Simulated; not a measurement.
# Pd4Cl8, a composed functional: a self-consistent calculation at fixed positions

Program: an electronic-structure code (development build), plane waves with its own PAW datasets. The cell is disordered. It was generated, and needn't be a real material.

## Input

Lengths are in Å, energies in eV and positions fractional. Keys for the starting density, mixing and convergence are left out.

```yaml
crystal:
  lattice:
    - [7.663975, -1.737059, -0.985998]
    - [-0.149469, 6.243878, -0.348688]
    - [-1.175329, -0.480258, 6.813888]
  atoms:
    - { symbol: Pd, position: [0.95402, 0.14185, 0.519368] }
    - { symbol: Pd, position: [0.367458, 0.088229, 0.601922] }
    - { symbol: Pd, position: [0.814191, 0.447189, 0.833459] }
    - { symbol: Pd, position: [0.802811, 0.576601, 0.37599] }
    - { symbol: Cl, position: [0.221047, 0.603367, 0.0853] }
    - { symbol: Cl, position: [0.545696, 0.648491, 0.9807] }
    - { symbol: Cl, position: [0.711391, 0.110817, 0.08494] }
    - { symbol: Cl, position: [0.185167, 0.6316, 0.676592] }
    - { symbol: Cl, position: [0.48936, 0.574129, 0.564933] }
    - { symbol: Cl, position: [0.553499, 0.892165, 0.33787] }
    - { symbol: Cl, position: [0.037201, 0.930944, 0.900638] }
    - { symbol: Cl, position: [0.38477, 0.229301, 0.045857] }
kpoints:
  mp_grid: { grid: [3, 3, 3], shift: [0.0, 0.5, 0.0] }
magnetization:
  spin_polarized: false
scf:
  occupations: { method: fermi_dirac }
  lower_state_search: "off"
hamiltonian:
  pseudopotentials: { kind: paw }
  xc:
    exchange: { pbe: { weight: 1.0, kappa: 0.594, mu: 0.2446 } }
    correlation: lyp
basis:
  ecutwfc: 420
```

## Result

- Free energy: -36588.0381 eV per cell, -3049.0032 eV per atom (its zero depends on the PAW datasets)
- Energy extrapolated to zero smearing: -36587.6357 eV per cell
- Valence electrons: 128
- k-points at the start of the run: 14
- Spin: not polarised

Electrons near each atom are the smooth valence density's integral over a sphere (radii in Å: Pd 1.40, Cl 1.28). The spheres may overlap, only waves up to 11 Å⁻¹ are summed, and the values aren't ionic charges.

| Atom | Electrons |
|---|---|
| Pd 1 | 16.73 |
| Pd 2 | 16.71 |
| Pd 3 | 16.71 |
| Pd 4 | 16.73 |
| Cl 5 | 5.98 |
| Cl 6 | 5.99 |
| Cl 7 | 5.98 |
| Cl 8 | 5.99 |
| Cl 9 | 5.98 |
| Cl 10 | 6.00 |
| Cl 11 | 5.96 |
| Cl 12 | 5.95 |

Long-wave Fourier components of the smooth valence density, as its integral over the cell times exp(-iG·r), in electrons:

| h k l | d, Å | Re | Im |
|---|---|---|---|
| 1 0 0 | 7.318 | 2.15 | 15.3 |
| 0 0 1 | 6.541 | -16.8 | 13.3 |
| 0 1 0 | 5.962 | -7.82 | -6.80 |
| 1 0 -1 | 5.864 | -15.6 | -5.66 |
| 1 -1 0 | 5.426 | -5.08 | -15.8 |
| 0 1 -1 | 4.913 | -22.1 | 6.10 |
| 1 -1 -1 | 4.286 | -17.5 | 4.66 |
| 1 0 1 | 4.264 | 4.11 | 4.77 |
| 1 1 0 | 4.095 | -4.24 | -26.1 |
| 1 1 -1 | 4.083 | -0.15 | 9.31 |
| 1 -1 1 | 4.074 | 3.50 | -5.35 |
| 0 1 1 | 4.030 | -1.76 | 5.32 |
| 2 0 -1 | 3.723 | -0.99 | -22.2 |
| 2 0 0 | 3.659 | -4.96 | 29.1 |

This state isn't known to be the ground state.
